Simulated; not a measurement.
# O3CrY, a composed functional: a self-consistent calculation at fixed positions

Program: an electronic-structure code (development build), plane waves with its own PAW datasets. The cell is a known structure type with other elements put in, at an estimated volume. It was generated, and needn't be a real material.

## Input

Lengths are in Å, energies in eV and positions fractional. Keys for the starting density, mixing and convergence are left out.

```yaml
crystal:
  lattice:
    - [3.66530591, 0.0, 0.0]
    - [0.0, 3.66530591, 0.0]
    - [0.0, 0.0, 3.66530591]
  atoms:
    - { symbol: O, position: [0.5, 0.0, 0.0] }
    - { symbol: O, position: [0.0, 0.5, 0.0] }
    - { symbol: O, position: [0.0, 0.0, 0.5] }
    - { symbol: Cr, position: [0.0, 0.0, 0.0], spin: 3.0 }
    - { symbol: "Y", position: [0.5, 0.5, 0.5] }
kpoints:
  mp_grid: { grid: [5, 5, 5], shift: [0, 0, 0] }
magnetization:
  spin_polarized: true
scf:
  occupations: { method: fermi_dirac }
hamiltonian:
  pseudopotentials: { kind: paw }
  xc:
    exchange: pbe
    correlation: pbe
    exx: { coeff: 0.288, omega: 0.205 }
basis:
  ecutwfc: 420
```

## Result

- Free energy: -8935.7505 eV per cell, -1787.1501 eV per atom (its zero depends on the PAW datasets)
- Energy extrapolated to zero smearing: -8935.7505 eV per cell
- Valence electrons: 43
- k-points at the start of the run: 10
- Spin: collinear
- Total spin moment of the cell: about 3.0 μB

Electrons near each atom are the smooth valence density's integral over a sphere (radii in Å: O 0.95, Cr 1.40, Y 1.40). The spheres may overlap, only waves up to 11 Å⁻¹ are summed, and the values aren't ionic charges. The spin moments are the program's own, from other spheres that don't overlap.

| Atom | Electrons | Spin moment, μB |
|---|---|---|
| O 1 | 5.91 | 0.04 |
| O 2 | 5.91 | 0.04 |
| O 3 | 5.91 | 0.04 |
| Cr 4 | 15.85 | 2.24 |
| Y 5 | 8.68 | 0.02 |

Long-wave Fourier components of the smooth valence density, as the integral over the cell of the density times exp(-iG·r), in electrons:

| h k l | d, Å | Re | Im |
|---|---|---|---|
| 0 0 1 | 3.665 | 9.15 | 0.00 |
| 0 1 0 | 3.665 | 9.15 | 0.00 |
| 1 0 0 | 3.665 | 9.15 | 0.00 |
| 0 1 1 | 2.592 | 8.63 | 0.00 |
| 0 1 -1 | 2.592 | 8.63 | 0.00 |
| 1 0 1 | 2.592 | 8.63 | 0.00 |
| 1 0 -1 | 2.592 | 8.63 | 0.00 |
| 1 1 0 | 2.592 | 8.63 | 0.00 |
| 1 -1 0 | 2.592 | 8.63 | 0.00 |
| 1 1 1 | 2.116 | -6.07 | 0.00 |
| 1 1 -1 | 2.116 | -6.07 | 0.00 |
| 1 -1 1 | 2.116 | -6.07 | 0.00 |
| 1 -1 -1 | 2.116 | -6.07 | 0.00 |
| 0 0 2 | 1.833 | 16.3 | 0.00 |

This state isn't known to be the ground state. A hybrid can settle in a wrong state on a partly filled d or f shell, so these values are doubtful.
